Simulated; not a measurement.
# CrF3Na, PBE +U: a self-consistent calculation at fixed positions

Program: an electronic-structure code (development build), plane waves with its own PAW datasets. The cell is a known structure type with other elements put in, at an estimated volume. It was generated, and needn't be a real material.

## Input

Lengths are in Å, energies in eV and positions fractional. Keys for the starting density, mixing and convergence are left out.

```yaml
crystal:
  lattice:
    - [4.25319561, 0.0, 0.0]
    - [0.0, 4.25319561, 0.0]
    - [0.0, 0.0, 4.25319561]
  atoms:
    - { symbol: Cr, position: [0.0, 0.0, 0.0], spin: 4.0 }
    - { symbol: F, position: [0.5, 0.0, 0.0] }
    - { symbol: F, position: [0.0, 0.5, 0.0] }
    - { symbol: F, position: [0.0, 0.0, 0.5] }
    - { symbol: Na, position: [0.5, 0.5, 0.5] }
kpoints:
  mp_grid: { grid: [4, 4, 4], shift: [0.5, 0.5, 0.5] }
magnetization:
  spin_polarized: true
scf:
  occupations: { method: fermi_dirac, width: 0.0105 }
hamiltonian:
  pseudopotentials: { kind: paw }
  xc: pbe
  hubbard:
    projectors: all-electron-ortho-atomic
    sites: [{ species: Cr, l: d, u_eff: 3.99 }]
basis:
  ecutwfc: 420
```

## Result

- Free energy: -7291.1982 eV per cell, -1458.2396 eV per atom (its zero depends on the PAW datasets)
- Energy extrapolated to zero smearing: -7291.1982 eV per cell
- Valence electrons: 44
- k-points at the start of the run: 32 (the crystal's symmetry wasn't imposed)
- Spin: collinear
- Total spin moment of the cell: about 4.0 μB

Electrons near each atom are the smooth valence density's integral over a sphere (radii in Å: Cr 1.40, F 0.96, Na 1.40). The spheres may overlap, only waves up to 11 Å⁻¹ are summed, and the values aren't ionic charges. The spin moments are the program's own, from other spheres that don't overlap.

| Atom | Electrons | Spin moment, μB |
|---|---|---|
| Cr 1 | 13.05 | 3.27 |
| F 2 | 6.71 | 0.04 |
| F 3 | 6.71 | 0.04 |
| F 4 | 6.70 | 0.00 |
| Na 5 | 8.05 | 0.00 |

Eigenvalues of the Hubbard occupation matrices (spin up; spin down):

- Cr 1 3d: 0.13 0.98 0.99 0.99 0.99; 0.04 0.04 0.04 0.08 0.09

Long-wave Fourier components of the smooth valence density, as its integral over the cell times exp(-iG·r), in electrons:

| h k l | d, Å | Re | Im |
|---|---|---|---|
| 0 0 1 | 4.253 | 10.0 | 0.00 |
| 0 1 0 | 4.253 | 9.92 | 0.00 |
| 1 0 0 | 4.253 | 9.92 | 0.00 |
| 0 1 1 | 3.007 | 10.5 | 0.00 |
| 0 1 -1 | 3.007 | 10.5 | 0.00 |
| 1 0 1 | 3.007 | 10.5 | 0.00 |
| 1 0 -1 | 3.007 | 10.5 | 0.00 |
| 1 1 0 | 3.007 | 10.4 | 0.00 |
| 1 -1 0 | 3.007 | 10.4 | 0.00 |
| 1 1 1 | 2.456 | -12.4 | 0.00 |
| 1 1 -1 | 2.456 | -12.4 | 0.00 |
| 1 -1 1 | 2.456 | -12.4 | 0.00 |
| 1 -1 -1 | 2.456 | -12.4 | 0.00 |
| 0 0 2 | 2.127 | 25.7 | 0.00 |

This state isn't known to be the ground state.
